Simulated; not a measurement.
# Cu5Br5, PBE: a self-consistent calculation at fixed positions

Program: an electronic-structure code (development build), plane waves with its own PAW datasets. The cell is a slab in vacuum. It was generated, and needn't be a real material.

## Input

Lengths are in Å, energies in eV and positions fractional. Keys for the starting density, mixing and convergence are left out.

```yaml
crystal:
  lattice:
    - [6.119485, 0.0, 0.0]
    - [0.069543, -4.320954, 0.0]
    - [0.0, 0.0, 25.27040358]
  atoms:
    - { symbol: Cu, position: [0.221854, 0.247755, 0.32395637] }
    - { symbol: Cu, position: [0.752949, 0.728641, 0.40342706] }
    - { symbol: Cu, position: [0.25384, 0.233913, 0.50584066] }
    - { symbol: Cu, position: [0.732721, 0.738114, 0.59863247] }
    - { symbol: Cu, position: [0.254949, 0.221976, 0.67604363] }
    - { symbol: Br, position: [0.725335, 0.243101, 0.32685038] }
    - { symbol: Br, position: [0.261903, 0.813931, 0.41578707] }
    - { symbol: Br, position: [0.754577, 0.230316, 0.49889874] }
    - { symbol: Br, position: [0.246803, 0.696184, 0.57766798] }
    - { symbol: Br, position: [0.694527, 0.272598, 0.67477732] }
kpoints:
  mp_grid: { grid: [3, 4, 1], shift: [0.0, 0.0, 0.0] }
magnetization:
  spin_polarized: false
scf:
  occupations: { method: fermi_dirac }
hamiltonian:
  pseudopotentials: { kind: paw }
  xc: pbe
basis:
  ecutwfc: 420
```

## Result

- Free energy: -47038.1376 eV per cell, -4703.8138 eV per atom (its zero depends on the PAW datasets)
- Energy extrapolated to zero smearing: -47038.0771 eV per cell
- Valence electrons: 130
- k-points at the start of the run: 7
- Spin: not polarised

Electrons near each atom are the smooth valence density's integral over a sphere (radii in Å: Cu 1.40, Br 1.40). The spheres may overlap, only waves up to 11 Å⁻¹ are summed, and the values aren't ionic charges.

| Atom | Electrons |
|---|---|
| Cu 1 | 17.80 |
| Cu 2 | 17.82 |
| Cu 3 | 17.87 |
| Cu 4 | 17.84 |
| Cu 5 | 17.85 |
| Br 6 | 5.93 |
| Br 7 | 5.93 |
| Br 8 | 5.94 |
| Br 9 | 5.96 |
| Br 10 | 5.94 |

Long-wave Fourier components of the smooth valence density, as its integral over the cell times exp(-iG·r), in electrons:

| h k l | d, Å | Re | Im |
|---|---|---|---|
| 0 0 1 | 25.270 | -92.1 | 0.62 |
| 0 0 2 | 12.635 | 14.9 | -1.05 |
| 0 0 3 | 8.424 | 32.9 | 1.43 |
| 0 0 4 | 6.318 | -23.1 | -2.07 |
| 1 0 0 | 6.119 | -2.51 | -11.8 |
| 1 0 1 | 5.947 | 2.80 | -1.62 |
| 1 0 -1 | 5.947 | 1.14 | 8.88 |
| 1 0 2 | 5.507 | -2.32 | 13.8 |
| 1 0 -2 | 5.507 | 0.77 | 3.10 |
| 0 0 5 | 5.054 | -11.3 | 2.91 |
| 1 0 3 | 4.950 | 1.90 | -3.01 |
| 1 0 -3 | 4.950 | -2.60 | -1.34 |
| 1 0 4 | 4.395 | -2.04 | -29.6 |
| 1 0 -4 | 4.395 | 4.35 | -23.3 |

This state isn't known to be the ground state.
